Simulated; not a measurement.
# Ni5Er, a composed functional: a self-consistent calculation at fixed positions

Program: an electronic-structure code (development build), plane waves with its own PAW datasets. The cell is a known structure type with other elements put in, at an estimated volume. It was generated, and needn't be a real material.

## Input

Lengths are in Å, energies in eV and positions fractional. Keys for the starting density, mixing and convergence are left out.

```yaml
crystal:
  lattice:
    - [4.851585, 0.0, 0.0]
    - [-2.425792, 4.201596, 0.0]
    - [0.0, 0.0, 4.020919]
  atoms:
    - { symbol: Ni, position: [0.5, 0.0, 0.5] }
    - { symbol: Ni, position: [0.5, 0.5, 0.5] }
    - { symbol: Ni, position: [0.0, 0.5, 0.5] }
    - { symbol: Er, position: [0.0, 0.0, 0.0] }
    - { symbol: Ni, position: [0.3333, 0.6667, 0.0] }
    - { symbol: Ni, position: [0.6666, 0.3333, 0.0] }
kpoints:
  mp_grid: { grid: [3, 3, 3], shift: [0, 0, 0] }
magnetization:
  spin_polarized: false
scf:
  occupations: { method: gaussian, width: 0.0462 }
hamiltonian:
  pseudopotentials: { kind: paw }
  xc:
    exchange: hjs_pbesol
    correlation: pbesol
    exx: { coeff: 0.274, omega: 0.192 }
basis:
  ecutwfc: 420
```

## Result

The hybrid ran on the mesh above. Its free energy and density were then corrected to a 4×4×5 mesh, by adding the change that a PBEsol run showed between the two meshes.

- Free energy: -41071.0433 eV per cell, -6845.1739 eV per atom (its zero depends on the PAW datasets)
- Valence electrons: 112
- Spin: not polarised

Electrons near each atom are the smooth valence density's integral over a sphere (radii in Å: Ni 1.38, Er 1.40). The spheres may overlap, only waves up to 11 Å⁻¹ are summed, and the values aren't ionic charges.

| Atom | Electrons |
|---|---|
| Ni 1 | 17.92 |
| Ni 2 | 17.93 |
| Ni 3 | 17.92 |
| Er 4 | 20.09 |
| Ni 5 | 17.91 |
| Ni 6 | 17.91 |

Long-wave Fourier components of the smooth valence density, as its integral over the cell times exp(-iG·r), in electrons:

| h k l | d, Å | Re | Im |
|---|---|---|---|
| 0 1 0 | 4.202 | -13.7 | 0.00 |
| 1 0 0 | 4.202 | -13.7 | 0.00 |
| 1 -1 0 | 4.202 | -13.7 | 0.00 |
| 0 0 1 | 4.021 | 1.82 | 0.00 |
| 0 1 1 | 2.905 | 14.3 | 0.00 |
| 0 1 -1 | 2.905 | 14.3 | 0.00 |
| 1 0 1 | 2.905 | 14.3 | 0.00 |
| 1 0 -1 | 2.905 | 14.3 | 0.00 |
| 1 -1 1 | 2.905 | 14.3 | 0.00 |
| 1 -1 -1 | 2.905 | 14.3 | 0.00 |
| 1 -2 0 | 2.426 | 24.5 | 0.01 |
| 1 1 0 | 2.426 | 24.5 | 0.01 |
| 2 -1 0 | 2.426 | 24.5 | 0.02 |
| 0 2 0 | 2.101 | 32.6 | 0.00 |

This state isn't known to be the ground state.
